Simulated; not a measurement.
# Re2B4, LDA +U: a self-consistent calculation at fixed positions

Program: an electronic-structure code (development build), plane waves with its own PAW datasets. The cell is strained, with displaced atoms. It was generated, and needn't be a real material.

## Input

Lengths are in Å, energies in eV and positions fractional. Keys for the starting density, mixing and convergence are left out.

```yaml
crystal:
  lattice:
    - [1.374988, 2.434013, 0.035626]
    - [-1.441173, 2.472224, 0.013358]
    - [0.057421, 0.072926, 7.56795]
  atoms:
    - { symbol: Re, position: [0.327589, 0.327717, 0.25138] }
    - { symbol: Re, position: [0.669776, 0.67134, 0.751033] }
    - { symbol: B, position: [0.333728, 0.338638, 0.549499] }
    - { symbol: B, position: [0.67464, 0.666178, 0.04093] }
    - { symbol: B, position: [0.323188, 0.336498, 0.952522] }
    - { symbol: B, position: [0.667412, 0.673655, 0.453564] }
kpoints:
  mp_grid: { grid: [7, 7, 3], shift: [0.5, 0.5, 0.0] }
magnetization:
  spin_polarized: false
scf:
  occupations: { method: fermi_dirac }
  lower_state_search: "off"
hamiltonian:
  pseudopotentials: { kind: paw }
  xc: lda
  hubbard:
    projectors: all-electron-ortho-atomic
    sites: [{ species: Re, l: d, u_eff: 1.98 }]
basis:
  ecutwfc: 420
```

## Result

- Free energy: -21812.1146 eV per cell, -3635.3524 eV per atom (its zero depends on the PAW datasets)
- Energy extrapolated to zero smearing: -21812.0921 eV per cell
- Valence electrons: 42
- k-points at the start of the run: 74
- Spin: not polarised

Electrons near each atom are the smooth valence density's integral over a sphere (radii in Å: Re 1.40, B 1.15). The spheres may overlap, only waves up to 11 Å⁻¹ are summed, and the values aren't ionic charges.

| Atom | Electrons |
|---|---|
| Re 1 | 14.30 |
| Re 2 | 14.39 |
| B 3 | 3.55 |
| B 4 | 3.56 |
| B 5 | 3.60 |
| B 6 | 3.54 |

Eigenvalues of the Hubbard occupation matrices (for one spin):

- Re 1 5d: 0.52 0.59 0.60 0.61 0.61
- Re 2 5d: 0.53 0.59 0.60 0.60 0.61

Long-wave Fourier components of the smooth valence density, as its integral over the cell times exp(-iG·r), in electrons:

| h k l | d, Å | Re | Im |
|---|---|---|---|
| 0 0 1 | 7.566 | 0.01 | 0.15 |
| 0 0 2 | 3.783 | -14.1 | 0.39 |
| 0 0 3 | 2.522 | 0.17 | 0.13 |
| 0 1 0 | 2.471 | -8.11 | 0.03 |
| 1 1 0 | 2.452 | -9.11 | -0.04 |
| 1 0 0 | 2.413 | -7.68 | -0.05 |
| 0 1 -1 | 2.351 | 9.69 | 0.15 |
| 1 1 1 | 2.346 | 9.08 | -0.02 |
| 0 1 1 | 2.346 | -9.73 | -0.03 |
| 1 1 -1 | 2.319 | -9.04 | -0.21 |
| 1 0 1 | 2.315 | -9.37 | -0.04 |
| 1 0 -1 | 2.284 | 9.33 | 0.18 |
| 1 1 2 | 2.077 | 4.28 | -0.08 |
| 0 1 -2 | 2.072 | 3.54 | 0.13 |

This state isn't known to be the ground state.
